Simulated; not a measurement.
# Ga2Na2P4K4, r2SCAN: a self-consistent calculation at fixed positions

Program: an electronic-structure code (development build), plane waves with its own PAW datasets. The cell is strained, with displaced atoms. It was generated, and needn't be a real material.

## Input

Lengths are in Å, energies in eV and positions fractional. Keys for the starting density, mixing and convergence are left out.

```yaml
crystal:
  lattice:
    - [0.044539, 0.022215, 6.287334]
    - [6.374099, -0.03403, 0.046014]
    - [3.127498, 7.061529, -3.095515]
  atoms:
    - { symbol: Ga, position: [0.726337, 0.50546, 0.990922] }
    - { symbol: Ga, position: [0.248711, 0.53693, 0.963172] }
    - { symbol: Na, position: [0.237833, 0.998515, 0.014661] }
    - { symbol: Na, position: [0.751737, 0.974992, 0.012014] }
    - { symbol: P, position: [0.583939, 0.618088, 0.189588] }
    - { symbol: P, position: [0.401451, 0.401241, 0.802627] }
    - { symbol: P, position: [0.881676, 0.792633, 0.814912] }
    - { symbol: P, position: [0.098756, 0.208822, 0.20782] }
    - { symbol: K, position: [0.840186, 0.38572, 0.684769] }
    - { symbol: K, position: [0.165491, 0.567265, 0.364293] }
    - { symbol: K, position: [0.67373, 0.088123, 0.362131] }
    - { symbol: K, position: [0.326388, 0.928751, 0.659508] }
kpoints:
  mp_grid: { grid: [3, 3, 3], shift: [0.5, 0.0, 0.0] }
magnetization:
  spin_polarized: false
scf:
  occupations: { method: fermi_dirac }
  lower_state_search: "off"
hamiltonian:
  pseudopotentials: { kind: paw }
  xc: r2scan
basis:
  ecutwfc: 500
```

## Result

- Free energy: -19770.6081 eV per cell, -1647.5507 eV per atom (its zero depends on the PAW datasets)
- Energy extrapolated to zero smearing: -19770.6080 eV per cell
- Valence electrons: 100
- k-points at the start of the run: 14
- Spin: not polarised

Electrons near each atom are the smooth valence density's integral over a sphere (radii in Å: Ga 1.40, Na 1.40, P 1.39, K 1.40). The spheres may overlap, only waves up to 11 Å⁻¹ are summed, and the values aren't ionic charges.

| Atom | Electrons |
|---|---|
| Ga 1 | 12.22 |
| Ga 2 | 12.17 |
| Na 3 | 8.40 |
| Na 4 | 8.45 |
| P 5 | 4.54 |
| P 6 | 4.64 |
| P 7 | 4.60 |
| P 8 | 4.41 |
| K 9 | 7.89 |
| K 10 | 7.88 |
| K 11 | 7.86 |
| K 12 | 7.90 |

Long-wave Fourier components of the smooth valence density, as the integral over the cell of the density times exp(-iG·r), in electrons:

| h k l | d, Å | Re | Im |
|---|---|---|---|
| 0 0 1 | 7.089 | 28.6 | 3.67 |
| 0 1 0 | 5.836 | -10.2 | 2.24 |
| 0 1 1 | 5.790 | -11.0 | 1.64 |
| 1 0 0 | 5.763 | -0.51 | -0.18 |
| 1 0 -1 | 5.732 | -2.35 | 1.58 |
| 1 1 0 | 4.508 | 3.08 | -0.41 |
| 1 -1 -1 | 4.444 | 4.97 | 0.09 |
| 0 1 -1 | 3.816 | -5.52 | 8.61 |
| 1 1 -1 | 3.808 | -5.26 | -3.84 |
| 1 1 1 | 3.800 | 10.5 | -1.30 |
| 1 0 1 | 3.791 | 0.15 | 1.40 |
| 1 -1 0 | 3.787 | -9.32 | 2.01 |
| 0 1 2 | 3.777 | -3.24 | -3.94 |
| 1 0 -2 | 3.765 | -3.31 | -0.91 |

This state isn't known to be the ground state.
